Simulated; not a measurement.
# Hf2Au, r2SCAN: a self-consistent calculation at fixed positions

Program: an electronic-structure code (development build), plane waves with its own PAW datasets. The cell is strained, with displaced atoms. It was generated, and needn't be a real material.

## Input

Lengths are in Å, energies in eV and positions fractional. Keys for the starting density, mixing and convergence are left out.

```yaml
crystal:
  lattice:
    - [-2.0e-05, 3.172222, 0.007733]
    - [3.119641, -2.0e-05, -0.00449]
    - [1.567875, 1.572213, -5.680384]
  atoms:
    - { symbol: Hf, position: [0.344453, 0.339137, 0.326486] }
    - { symbol: Hf, position: [0.621076, 0.676097, 0.689102] }
    - { symbol: Au, position: [0.017189, 0.964906, 0.994742] }
kpoints:
  mp_grid: { grid: [6, 6, 3], shift: [0.5, 0.5, 0.0] }
magnetization:
  spin_polarized: false
scf:
  occupations: { method: fermi_dirac, width: 0.0147 }
  lower_state_search: "off"
hamiltonian:
  pseudopotentials: { kind: paw }
  xc: r2scan
basis:
  ecutwfc: 500
```

## Result

- Free energy: -44630.6145 eV per cell, -14876.8715 eV per atom (its zero depends on the PAW datasets)
- Energy extrapolated to zero smearing: -44630.6135 eV per cell
- Valence electrons: 71
- k-points at the start of the run: 54
- Spin: not polarised

Electrons near each atom are the smooth valence density's integral over a sphere (radii in Å: Hf 1.40, Au 1.40). The spheres may overlap, only waves up to 11 Å⁻¹ are summed, and the values aren't ionic charges.

| Atom | Electrons |
|---|---|
| Hf 1 | 24.07 |
| Hf 2 | 24.14 |
| Au 3 | 18.18 |

Long-wave Fourier components of the smooth valence density, as the integral over the cell of the density times exp(-iG·r), in electrons:

| h k l | d, Å | Re | Im |
|---|---|---|---|
| 0 0 1 | 5.682 | -2.76 | 1.49 |
| 1 0 0 | 3.059 | -10.7 | -3.76 |
| 1 0 1 | 3.051 | -2.96 | -1.80 |
| 0 1 1 | 3.010 | -8.93 | 4.95 |
| 0 1 0 | 3.006 | -5.54 | 3.43 |
| 0 0 2 | 2.841 | -10.4 | 2.87 |
| 1 0 -1 | 2.438 | 37.5 | 3.14 |
| 1 0 2 | 2.426 | 38.8 | -0.09 |
| 0 1 2 | 2.412 | 37.3 | -1.55 |
| 0 1 -1 | 2.405 | 38.2 | 1.76 |
| 1 -1 0 | 2.224 | 34.2 | 1.48 |
| 1 1 1 | 2.224 | 35.3 | 1.52 |
| 1 -1 -1 | 2.075 | 1.07 | -3.86 |
| 1 1 0 | 2.072 | -1.37 | 0.30 |

This state isn't known to be the ground state.
